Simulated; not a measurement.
# Na2S4Sb2Se, PBE: a self-consistent calculation at fixed positions

Program: an electronic-structure code (development build), plane waves with its own PAW datasets. The cell is a crystal's, with a point defect. It was generated, and needn't be a real material.

## Input

Lengths are in Å, energies in eV and positions fractional. Keys for the starting density, mixing and convergence are left out.

```yaml
crystal:
  lattice:
    - [6.228827, -0.090734, 0.035139]
    - [-0.098296, 6.13518, -0.125538]
    - [-2.830901, -2.950141, 5.99871]
  atoms:
    - { symbol: Na, position: [0.360327, 0.638357, 0.744599] }
    - { symbol: Na, position: [0.62589, 0.35599, 0.246386] }
    - { symbol: S, position: [0.31316, 0.141256, 0.739928] }
    - { symbol: S, position: [0.684177, 0.868838, 0.259032] }
    - { symbol: Sb, position: [0.092976, 0.890678, 0.232653] }
    - { symbol: Sb, position: [0.897269, 0.10293, 0.748274] }
    - { symbol: S, position: [0.125911, 0.309878, 0.240796] }
    - { symbol: S, position: [0.872289, 0.693622, 0.761] }
    - { symbol: Se, position: [0.531971, 0.178987, 0.487512] }
kpoints:
  mp_grid: { grid: [3, 4, 3], shift: [0.0, 0.5, 0.5] }
magnetization:
  spin_polarized: false
scf:
  occupations: { method: fermi_dirac }
  lower_state_search: "off"
hamiltonian:
  pseudopotentials: { kind: paw }
  xc: pbe
basis:
  ecutwfc: 420
```

## Result

- Free energy: -25021.7239 eV per cell, -2780.1915 eV per atom (its zero depends on the PAW datasets)
- Energy extrapolated to zero smearing: -25021.6955 eV per cell
- Valence electrons: 88
- k-points at the start of the run: 18
- Spin: not polarised

Electrons near each atom are the smooth valence density's integral over a sphere (radii in Å: Na 1.40, S 1.32, Sb 1.40, Se 1.40). The spheres may overlap, only waves up to 11 Å⁻¹ are summed, and the values aren't ionic charges.

| Atom | Electrons |
|---|---|
| Na 1 | 8.18 |
| Na 2 | 8.26 |
| S 3 | 5.21 |
| S 4 | 5.27 |
| Sb 5 | 12.92 |
| Sb 6 | 12.97 |
| S 7 | 5.22 |
| S 8 | 5.23 |
| Se 9 | 15.12 |

Long-wave Fourier components of the smooth valence density, as its integral over the cell times exp(-iG·r), in electrons:

| h k l | d, Å | Re | Im |
|---|---|---|---|
| 0 0 1 | 5.952 | -13.0 | -1.00 |
| 1 0 0 | 5.617 | -1.24 | 2.92 |
| 0 1 -1 | 5.470 | -5.76 | 13.6 |
| 0 1 0 | 5.436 | 18.1 | -12.6 |
| 1 0 -1 | 5.415 | 15.6 | -4.41 |
| 1 -1 0 | 4.436 | 3.39 | -10.3 |
| 1 1 -1 | 4.303 | 1.96 | -12.7 |
| 1 -1 1 | 3.622 | -14.0 | 8.49 |
| 1 1 0 | 3.530 | 18.4 | 13.6 |
| 1 -1 -1 | 3.495 | 29.0 | 7.59 |
| 1 1 -2 | 3.446 | -21.8 | 12.8 |
| 1 0 1 | 3.415 | 13.4 | -1.54 |
| 0 1 -2 | 3.344 | -4.64 | -9.69 |
| 0 1 1 | 3.320 | -5.50 | 10.4 |

This state isn't known to be the ground state.
